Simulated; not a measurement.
# Ba2F4, Hartree-Fock: a self-consistent calculation at fixed positions

Program: an electronic-structure code (development build), plane waves with its own PAW datasets. The cell is strained, with displaced atoms. It was generated, and needn't be a real material.

## Input

Lengths are in Å, energies in eV and positions fractional. Keys for the starting density, mixing and convergence are left out.

```yaml
crystal:
  lattice:
    - [-3.163007, -0.015534, 3.20133]
    - [3.194318, -0.001182, 3.23264]
    - [0.014353, 6.291119, -0.016716]
  atoms:
    - { symbol: Ba, position: [0.992898, 0.040515, 0.998354] }
    - { symbol: Ba, position: [0.495988, 0.519464, 0.506587] }
    - { symbol: F, position: [0.918915, 0.573722, 0.278254] }
    - { symbol: F, position: [0.49021, 0.02421, 0.742799] }
    - { symbol: F, position: [0.993049, 0.481097, 0.729382] }
    - { symbol: F, position: [0.522795, 0.971618, 0.255301] }
kpoints:
  mp_grid: { grid: [3, 3, 2], shift: [0, 0, 0] }
magnetization:
  spin_polarized: false
scf:
  occupations: { method: gaussian, width: 0.1448 }
hamiltonian:
  pseudopotentials: { kind: paw }
  xc: hf
basis:
  ecutwfc: 420
```

## Result

The hybrid ran on the mesh above. Its free energy and density were then corrected to a 4×4×3 mesh, by adding the change that a PBE run showed between the two meshes.

- Free energy: -14976.0102 eV per cell, -2496.0017 eV per atom (its zero depends on the PAW datasets)
- Valence electrons: 48
- k-points at the start of the run: 10
- Spin: not polarised

Electrons near each atom are the smooth valence density's integral over a sphere (radii in Å: Ba 1.40, F 0.96). The spheres may overlap, only waves up to 11 Å⁻¹ are summed, and the values aren't ionic charges.

| Atom | Electrons |
|---|---|
| Ba 1 | 7.24 |
| Ba 2 | 7.31 |
| F 3 | 6.84 |
| F 4 | 6.83 |
| F 5 | 6.83 |
| F 6 | 6.82 |

Long-wave Fourier components of the smooth valence density, as its integral over the cell times exp(-iG·r), in electrons:

| h k l | d, Å | Re | Im |
|---|---|---|---|
| 0 0 1 | 6.291 | -2.73 | 0.41 |
| 0 1 0 | 4.544 | 0.40 | 1.58 |
| 1 0 0 | 4.500 | -0.81 | 4.13 |
| 0 1 -1 | 3.685 | 5.07 | -1.35 |
| 0 1 1 | 3.683 | 16.1 | -2.91 |
| 1 0 -1 | 3.672 | 4.14 | -0.84 |
| 1 0 1 | 3.648 | 12.0 | 0.39 |
| 1 1 0 | 3.217 | -15.8 | -2.07 |
| 1 -1 0 | 3.179 | -13.0 | -2.11 |
| 0 0 2 | 3.146 | -15.2 | 0.15 |
| 1 1 -1 | 2.870 | 2.05 | -0.49 |
| 1 1 1 | 2.858 | 1.97 | -0.07 |
| 1 -1 -1 | 2.842 | 3.56 | 3.52 |
| 1 -1 1 | 2.832 | -0.49 | -1.17 |

This state isn't known to be the ground state.
